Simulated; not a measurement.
# O12Pr4Co3, PBE: a self-consistent calculation at fixed positions

Program: an electronic-structure code (development build), plane waves with its own PAW datasets. The cell is a crystal's, with a point defect. It was generated, and needn't be a real material.

## Input

Lengths are in Å, energies in eV and positions fractional. Keys for the starting density, mixing and convergence are left out.

```yaml
crystal:
  lattice:
    - [2.579596, 2.684988, 3.774969]
    - [8.018002, -2.675477, -3.782557]
    - [-2.574778, 2.687674, -3.780177]
  atoms:
    - { symbol: O, position: [0.81164, 0.114682, 0.670171] }
    - { symbol: O, position: [0.32589, 0.628585, 0.705655] }
    - { symbol: O, position: [0.694522, 0.37179, 0.335559] }
    - { symbol: O, position: [0.18575, 0.884893, 0.318283] }
    - { symbol: Pr, position: [0.387014, 0.131992, 0.253607] }
    - { symbol: Pr, position: [0.89054, 0.62236, 0.260305] }
    - { symbol: Pr, position: [0.122594, 0.378256, 0.733853] }
    - { symbol: Pr, position: [0.599671, 0.881126, 0.712612] }
    - { symbol: O, position: [0.653408, 0.396302, 0.783924] }
    - { symbol: O, position: [0.160643, 0.891636, 0.790205] }
    - { symbol: O, position: [0.164361, 0.358392, 0.248038] }
    - { symbol: O, position: [0.656805, 0.851026, 0.289759] }
    - { symbol: O, position: [0.858145, 0.106613, 0.189415] }
    - { symbol: O, position: [0.316828, 0.596829, 0.163554] }
    - { symbol: O, position: [0.330362, 0.151498, 0.725325] }
    - { symbol: O, position: [0.862522, 0.654927, 0.758493] }
    - { symbol: Co, position: [0.237565, 0.750881, 0.977885] }
    - { symbol: Co, position: [0.009108, 0.996127, 0.490131] }
    - { symbol: Co, position: [0.50422, 0.497816, 0.506973] }
kpoints:
  mp_grid: { grid: [4, 2, 4], shift: [0.5, 0.5, 0.0] }
magnetization:
  spin_polarized: false
scf:
  occupations: { method: fermi_dirac }
  lower_state_search: "off"
hamiltonian:
  pseudopotentials: { kind: paw }
  xc: pbe
total_charge: 2
basis:
  ecutwfc: 420
```

## Result

- Free energy: -49962.2228 eV per cell, -2629.5907 eV per atom (its zero depends on the PAW datasets)
- Energy extrapolated to zero smearing: -49961.5374 eV per cell
- Valence electrons: 173
- k-points at the start of the run: 16
- Spin: not polarised

Electrons near each atom are the smooth valence density's integral over a sphere (radii in Å: O 0.95, Pr 1.40, Co 1.39). The spheres may overlap, only waves up to 11 Å⁻¹ are summed, and the values aren't ionic charges.

| Atom | Electrons |
|---|---|
| O 1 | 5.54 |
| O 2 | 5.69 |
| O 3 | 5.57 |
| O 4 | 5.74 |
| Pr 5 | 10.18 |
| Pr 6 | 10.22 |
| Pr 7 | 10.27 |
| Pr 8 | 10.32 |
| O 9 | 5.53 |
| O 10 | 5.69 |
| O 11 | 5.55 |
| O 12 | 5.65 |
| O 13 | 5.47 |
| O 14 | 5.65 |
| O 15 | 5.55 |
| O 16 | 5.67 |
| Co 17 | 18.20 |
| Co 18 | 18.16 |
| Co 19 | 17.87 |

Long-wave Fourier components of the smooth valence density, as its integral over the cell times exp(-iG·r), in electrons:

| h k l | d, Å | Re | Im |
|---|---|---|---|
| 0 1 0 | 8.759 | 0.00 | 15.7 |
| 1 0 0 | 4.557 | 1.92 | -17.2 |
| 0 1 -1 | 4.555 | 0.25 | 16.2 |
| 1 0 -1 | 4.516 | 0.22 | -14.1 |
| 0 0 1 | 4.383 | -21.5 | 2.82 |
| 0 2 0 | 4.379 | 14.9 | 1.72 |
| 1 -1 0 | 4.375 | 9.16 | -2.75 |
| 1 1 -1 | 4.298 | -13.3 | 0.01 |
| 1 -1 -1 | 3.779 | -30.5 | 3.28 |
| 1 1 0 | 3.776 | 29.3 | 1.94 |
| 0 2 -1 | 3.769 | -29.2 | -4.02 |
| 0 1 1 | 3.493 | -6.00 | 12.0 |
| 1 -2 0 | 3.484 | -0.48 | 14.6 |
| 1 2 -1 | 3.424 | 3.44 | 17.2 |

This state isn't known to be the ground state.
